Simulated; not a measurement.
# Ca2Mg4As4, PBE: a self-consistent calculation at fixed positions

Program: an electronic-structure code (development build), plane waves with its own PAW datasets. The cell is disordered. It was generated, and needn't be a real material.

## Input

Lengths are in Å, energies in eV and positions fractional. Keys for the starting density, mixing and convergence are left out.

```yaml
crystal:
  lattice:
    - [6.334239, -0.060589, 0.357763]
    - [0.984076, 6.163719, -0.470467]
    - [0.119809, -0.479355, 6.473519]
  atoms:
    - { symbol: Ca, position: [0.885446, 0.752199, 0.550174] }
    - { symbol: Ca, position: [0.275311, 0.343561, 0.751095] }
    - { symbol: Mg, position: [0.667296, 0.193689, 0.008357] }
    - { symbol: Mg, position: [0.424108, 0.006523, 0.328314] }
    - { symbol: Mg, position: [0.050864, 0.311364, 0.228024] }
    - { symbol: Mg, position: [0.419076, 0.534483, 0.339465] }
    - { symbol: As, position: [0.476589, 0.759672, 0.834525] }
    - { symbol: As, position: [0.837734, 0.251191, 0.608747] }
    - { symbol: As, position: [0.841085, 0.577826, 0.965324] }
    - { symbol: As, position: [0.108188, 0.856969, 0.083998] }
kpoints:
  mp_grid: { grid: [3, 3, 3], shift: [0.0, 0.5, 0.0] }
magnetization:
  spin_polarized: false
scf:
  occupations: { method: fermi_dirac }
  lower_state_search: "off"
hamiltonian:
  pseudopotentials: { kind: paw }
  xc: pbe
basis:
  ecutwfc: 420
```

## Result

- Free energy: -30755.3192 eV per cell, -3075.5319 eV per atom (its zero depends on the PAW datasets)
- Energy extrapolated to zero smearing: -30755.2363 eV per cell
- Valence electrons: 120
- k-points at the start of the run: 14
- Spin: not polarised

Electrons near each atom are the smooth valence density's integral over a sphere (radii in Å: Ca 1.40, Mg 1.40, As 1.40). The spheres may overlap, only waves up to 11 Å⁻¹ are summed, and the values aren't ionic charges.

| Atom | Electrons |
|---|---|
| Ca 1 | 8.40 |
| Ca 2 | 8.44 |
| Mg 3 | 8.86 |
| Mg 4 | 8.85 |
| Mg 5 | 8.92 |
| Mg 6 | 8.82 |
| As 7 | 13.87 |
| As 8 | 13.92 |
| As 9 | 13.97 |
| As 10 | 13.89 |

Long-wave Fourier components of the smooth valence density, as the integral over the cell of the density times exp(-iG·r), in electrons:

| h k l | d, Å | Re | Im |
|---|---|---|---|
| 0 0 1 | 6.393 | 14.4 | 2.49 |
| 1 0 0 | 6.249 | 4.77 | 6.11 |
| 0 1 0 | 6.117 | -7.33 | 3.01 |
| 0 1 -1 | 4.815 | 1.31 | 21.0 |
| 1 1 0 | 4.759 | 3.13 | -12.9 |
| 1 0 1 | 4.705 | -12.0 | -3.98 |
| 1 0 -1 | 4.264 | 17.0 | 4.65 |
| 0 1 1 | 4.108 | -3.03 | 6.02 |
| 1 -1 0 | 4.065 | -12.1 | -0.08 |
| 1 1 -1 | 3.908 | -3.18 | -1.35 |
| 1 1 1 | 3.733 | 4.12 | -5.84 |
| 1 -1 1 | 3.727 | -15.7 | -15.6 |
| 0 0 2 | 3.196 | 3.57 | 0.55 |
| 1 -1 -1 | 3.195 | 2.60 | -15.9 |

This state isn't known to be the ground state.
